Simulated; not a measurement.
# SrRuO4, PBE: a self-consistent calculation at fixed positions

Program: an electronic-structure code (development build), plane waves with its own PAW datasets. The cell is a crystal's, with a point defect. It was generated, and needn't be a real material.

## Input

Lengths are in Å, energies in eV and positions fractional. Keys for the starting density, mixing and convergence are left out.

```yaml
crystal:
  lattice:
    - [0.056326, 3.803691, -0.089004]
    - [3.853213, 0.056326, -0.013812]
    - [1.977472, 2.076307, -6.047743]
  atoms:
    - { symbol: Sr, position: [0.63388, 0.63899, 0.719423] }
    - { symbol: Ru, position: [0.992149, 0.011375, 0.003703] }
    - { symbol: O, position: [0.488116, 0.00325, 0.989194] }
    - { symbol: O, position: [0.983255, 0.504927, 0.007057] }
    - { symbol: O, position: [0.161346, 0.170456, 0.669615] }
    - { symbol: O, position: [0.823496, 0.860565, 0.333016] }
kpoints:
  mp_grid: { grid: [5, 5, 3], shift: [0.0, 0.0, 0.0] }
magnetization:
  spin_polarized: true
scf:
  occupations: { method: methfessel_paxton, width: 0.0421 }
hamiltonian:
  pseudopotentials: { kind: paw }
  xc: pbe
basis:
  ecutwfc: 420
```

## Result

- Free energy: -11690.7381 eV per cell, -1948.4563 eV per atom (its zero depends on the PAW datasets)
- Energy extrapolated to zero smearing: -11690.7380 eV per cell
- Valence electrons: 50
- k-points at the start of the run: 38
- Spin: collinear
- Total spin moment of the cell: about 1.3 μB

Electrons near each atom are the smooth valence density's integral over a sphere (radii in Å: Sr 1.40, Ru 1.40, O 0.95). The spheres may overlap, only waves up to 11 Å⁻¹ are summed, and the values aren't ionic charges. The spin moments are the program's own, from other spheres that don't overlap.

| Atom | Electrons | Spin moment, μB |
|---|---|---|
| Sr 1 | 8.17 | 0.00 |
| Ru 2 | 15.99 | 0.32 |
| O 3 | 5.76 | -0.02 |
| O 4 | 5.72 | -0.02 |
| O 5 | 5.57 | 0.18 |
| O 6 | 5.47 | 0.58 |

Long-wave Fourier components of the smooth valence density, as its integral over the cell times exp(-iG·r), in electrons:

| h k l | d, Å | Re | Im |
|---|---|---|---|
| 0 0 1 | 5.991 | 17.7 | 7.54 |
| 0 1 1 | 3.674 | 11.6 | -5.25 |
| 1 0 1 | 3.672 | 12.6 | -4.41 |
| 0 1 0 | 3.660 | 12.7 | 3.01 |
| 1 0 0 | 3.573 | 11.7 | 4.98 |
| 0 0 2 | 2.996 | 9.10 | -1.79 |
| 1 0 2 | 2.821 | 4.30 | -2.97 |
| 0 1 2 | 2.781 | 4.05 | -1.08 |
| 0 1 -1 | 2.764 | 3.98 | 1.93 |
| 1 1 1 | 2.745 | 12.8 | -1.32 |
| 1 0 -1 | 2.690 | 3.65 | 2.79 |
| 1 -1 0 | 2.666 | 12.3 | 1.36 |
| 1 1 2 | 2.533 | -4.88 | 2.71 |
| 1 -1 1 | 2.463 | -3.84 | 2.85 |

This state isn't known to be the ground state.
